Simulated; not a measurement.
# BiPd3, a composed functional: a self-consistent calculation at fixed positions

Program: an electronic-structure code (development build), plane waves with its own PAW datasets. The cell is a known structure type with other elements put in, at an estimated volume. It was generated, and needn't be a real material.

## Input

Lengths are in Å, energies in eV and positions fractional. Keys for the starting density, mixing and convergence are left out.

```yaml
crystal:
  lattice:
    - [2.86265261, 0.0, 0.0]
    - [0.0, 5.00246234, 0.0]
    - [0.0, 0.0, 4.61471194]
  atoms:
    - { symbol: Bi, position: [0.0, 0.0, 0.0] }
    - { symbol: Pd, position: [0.5, 0.5, 0.0] }
    - { symbol: Pd, position: [0.0, 0.65, 0.5] }
    - { symbol: Pd, position: [0.5, 0.17, 0.5] }
kpoints:
  mp_grid: { grid: [6, 4, 4], shift: [0.0, 0.5, 0.0] }
magnetization:
  spin_polarized: false
scf:
  occupations: { method: fermi_dirac, width: 0.078 }
  lower_state_search: "off"
hamiltonian:
  pseudopotentials: { kind: paw }
  xc: { exchange: { rpw86: 0.11, rpbe: 0.89 }, correlation: pbe }
basis:
  ecutwfc: 420
```

## Result

- Free energy: -33373.7847 eV per cell, -8343.4462 eV per atom (its zero depends on the PAW datasets)
- Energy extrapolated to zero smearing: -33373.7612 eV per cell
- Valence electrons: 69
- k-points at the start of the run: 24
- Spin: not polarised

Electrons near each atom are the smooth valence density's integral over a sphere (radii in Å: Bi 1.40, Pd 1.40). The spheres may overlap, only waves up to 11 Å⁻¹ are summed, and the values aren't ionic charges.

| Atom | Electrons |
|---|---|
| Bi 1 | 13.05 |
| Pd 2 | 17.40 |
| Pd 3 | 17.32 |
| Pd 4 | 17.40 |

Long-wave Fourier components of the smooth valence density, as its integral over the cell times exp(-iG·r), in electrons:

| h k l | d, Å | Re | Im |
|---|---|---|---|
| 0 1 0 | 5.003 | -5.37 | -1.01 |
| 0 0 1 | 4.615 | -3.81 | 0.00 |
| 0 1 1 | 3.392 | -2.54 | 0.85 |
| 0 1 -1 | 3.392 | -2.54 | 0.85 |
| 1 0 0 | 2.863 | -3.77 | 0.00 |
| 0 2 0 | 2.501 | 7.83 | -17.7 |
| 1 1 0 | 2.485 | 5.55 | 16.5 |
| 1 -1 0 | 2.485 | 5.55 | -16.5 |
| 1 0 1 | 2.433 | -3.52 | 0.00 |
| 1 0 -1 | 2.433 | -3.52 | 0.00 |
| 0 0 2 | 2.307 | 32.6 | 0.00 |
| 0 2 1 | 2.199 | 20.8 | 15.2 |
| 0 2 -1 | 2.199 | 20.8 | 15.2 |
| 1 1 1 | 2.188 | 22.5 | -14.2 |

This state isn't known to be the ground state.
